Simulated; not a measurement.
# Bi4Pr2Au2, PBE: a self-consistent calculation at fixed positions

Program: an electronic-structure code (development build), plane waves with its own PAW datasets. The cell matches entry 1561801 of the Crystallography Open Database, at 1.024 times its volume per atom.

## Input

Lengths are in Å, energies in eV and positions fractional. Keys for the starting density, mixing and convergence are left out.

```yaml
crystal:
  lattice:
    - [4.65755327, 0.0, 0.0]
    - [0.0, 4.65755327, 0.0]
    - [0.0, 0.0, 9.94127459]
  atoms:
    - { symbol: Bi, position: [0.25, 0.25, 0.81824] }
    - { symbol: Bi, position: [0.75, 0.75, 0.18176] }
    - { symbol: Pr, position: [0.75, 0.75, 0.7625] }
    - { symbol: Pr, position: [0.25, 0.25, 0.2375] }
    - { symbol: Bi, position: [0.75, 0.25, 0.5] }
    - { symbol: Bi, position: [0.25, 0.75, 0.5] }
    - { symbol: Au, position: [0.75, 0.25, 0.0] }
    - { symbol: Au, position: [0.25, 0.75, 0.0] }
kpoints:
  mp_grid: { grid: [4, 4, 2], shift: [0.5, 0.5, 0.0] }
magnetization:
  spin_polarized: true
scf:
  occupations: { method: fermi_dirac }
hamiltonian:
  pseudopotentials: { kind: paw }
  xc: pbe
basis:
  ecutwfc: 420
```

## Result

- Free energy: -89758.9096 eV per cell, -11219.8637 eV per atom (its zero depends on the PAW datasets)
- Energy extrapolated to zero smearing: -89758.7409 eV per cell
- Valence electrons: 124
- k-points at the start of the run: 16 (the crystal's symmetry wasn't imposed)
- Spin: collinear
- Total spin moment of the cell: about 0.0 μB

Electrons near each atom are the smooth valence density's integral over a sphere (radii in Å: Bi 1.40, Pr 1.40, Au 1.40). The spheres may overlap, only waves up to 11 Å⁻¹ are summed, and the values aren't ionic charges. The spin moments are the program's own, from other spheres that don't overlap.

| Atom | Electrons | Spin moment, μB |
|---|---|---|
| Bi 1 | 12.92 | 0.01 |
| Bi 2 | 12.92 | -0.01 |
| Pr 3 | 10.43 | -2.22 |
| Pr 4 | 10.43 | 2.22 |
| Bi 5 | 12.86 | 0.00 |
| Bi 6 | 12.86 | 0.00 |
| Au 7 | 17.86 | 0.00 |
| Au 8 | 17.86 | 0.00 |

Long-wave Fourier components of the smooth valence density, as its integral over the cell times exp(-iG·r), in electrons:

| h k l | d, Å | Re | Im |
|---|---|---|---|
| 0 0 1 | 9.941 | 21.7 | 0.00 |
| 0 0 2 | 4.971 | 21.4 | 0.00 |
| 0 1 1 | 4.218 | 2.94 | 0.00 |
| 0 1 -1 | 4.218 | -2.94 | 0.00 |
| 1 0 1 | 4.218 | 2.94 | 0.00 |
| 1 0 -1 | 4.218 | -2.94 | 0.00 |
| 0 1 2 | 3.399 | 11.4 | 0.00 |
| 0 1 -2 | 3.399 | -11.4 | 0.00 |
| 1 0 2 | 3.399 | 11.4 | 0.00 |
| 1 0 -2 | 3.399 | -11.4 | 0.00 |
| 0 0 3 | 3.314 | -11.8 | 0.00 |
| 1 1 0 | 3.293 | 12.8 | 0.00 |
| 1 -1 0 | 3.293 | -12.8 | 0.00 |
| 1 1 1 | 3.126 | 0.03 | 0.00 |

This state isn't known to be the ground state. An open f shell has many self-consistent states, and a run often ends in a higher one.
